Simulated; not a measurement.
# SrVO3, r2SCAN with spin-orbit coupling: a self-consistent calculation at fixed positions

Program: an electronic-structure code (development build), plane waves with its own PAW datasets. The cell matches entry 1512117 of the Crystallography Open Database, at 1.034 times its volume per atom.

## Input

Lengths are in Å, energies in eV and positions fractional. Keys for the starting density, mixing and convergence are left out.

```yaml
crystal:
  lattice:
    - [3.884194, 0.0, 0.0]
    - [0.0, 3.884194, 0.0]
    - [0.0, 0.0, 3.884194]
  atoms:
    - { symbol: Sr, position: [0.5, 0.5, 0.5] }
    - { symbol: V, position: [0.0, 0.0, 0.0], spin: 2, spin_axis: [0.74062, -0.44574, 0.50278] }
    - { symbol: O, position: [0.5, 0.0, 0.0] }
    - { symbol: O, position: [0.0, 0.5, 0.0] }
    - { symbol: O, position: [0.0, 0.0, 0.5] }
kpoints:
  mp_grid: { grid: [5, 5, 5], shift: [0.5, 0.5, 0.5] }
magnetization:
  noncollinear: true
  spin_orbit: true
scf:
  occupations: { method: gaussian, width: 0.0282 }
hamiltonian:
  pseudopotentials: { kind: paw_fr }
  xc: r2scan
basis:
  ecutwfc: 500
```

## Result

- Free energy: -8179.9251 eV per cell, -1635.9850 eV per atom (its zero depends on the PAW datasets)
- Energy extrapolated to zero smearing: -8179.9242 eV per cell
- Valence electrons: 41
- k-points at the start of the run: 63
- Spin: spinor wavefunctions
- Total spin moment of the cell: about (0.7, -0.5, 0.5) μB

Electrons near each atom are the smooth valence density's integral over a sphere (radii in Å: Sr 1.40, V 1.40, O 0.95). The spheres may overlap, only waves up to 11 Å⁻¹ are summed, and the values aren't ionic charges. The spin moments are the program's own, under a smooth weight round each atom that overlaps its neighbours', so an atom can show some of a neighbour's spin and they needn't add up to the total.

| Atom | Electrons | Spin moment (x, y, z), μB |
|---|---|---|
| Sr 1 | 8.05 | 0.00, 0.00, 0.00 |
| V 2 | 13.23 | 0.69, -0.41, 0.47 |
| O 3 | 5.75 | 0.06, -0.04, 0.04 |
| O 4 | 5.75 | 0.05, -0.03, 0.03 |
| O 5 | 5.75 | 0.08, -0.05, 0.06 |

Long-wave Fourier components of the smooth valence density, as its integral over the cell times exp(-iG·r), in electrons:

| h k l | d, Å | Re | Im |
|---|---|---|---|
| 0 0 1 | 3.884 | 8.62 | 0.00 |
| 0 1 0 | 3.884 | 8.67 | 0.00 |
| 1 0 0 | 3.884 | 8.65 | 0.00 |
| 0 1 1 | 2.747 | 7.51 | 0.00 |
| 0 1 -1 | 2.747 | 7.51 | 0.00 |
| 1 0 1 | 2.747 | 7.50 | 0.00 |
| 1 0 -1 | 2.747 | 7.50 | 0.00 |
| 1 1 0 | 2.747 | 7.52 | 0.00 |
| 1 -1 0 | 2.747 | 7.52 | 0.00 |
| 1 1 1 | 2.243 | -7.16 | 0.00 |
| 1 1 -1 | 2.243 | -7.16 | 0.00 |
| 1 -1 1 | 2.243 | -7.16 | 0.00 |
| 1 -1 -1 | 2.243 | -7.16 | 0.00 |
| 0 0 2 | 1.942 | 16.3 | 0.00 |

This state isn't known to be the ground state.
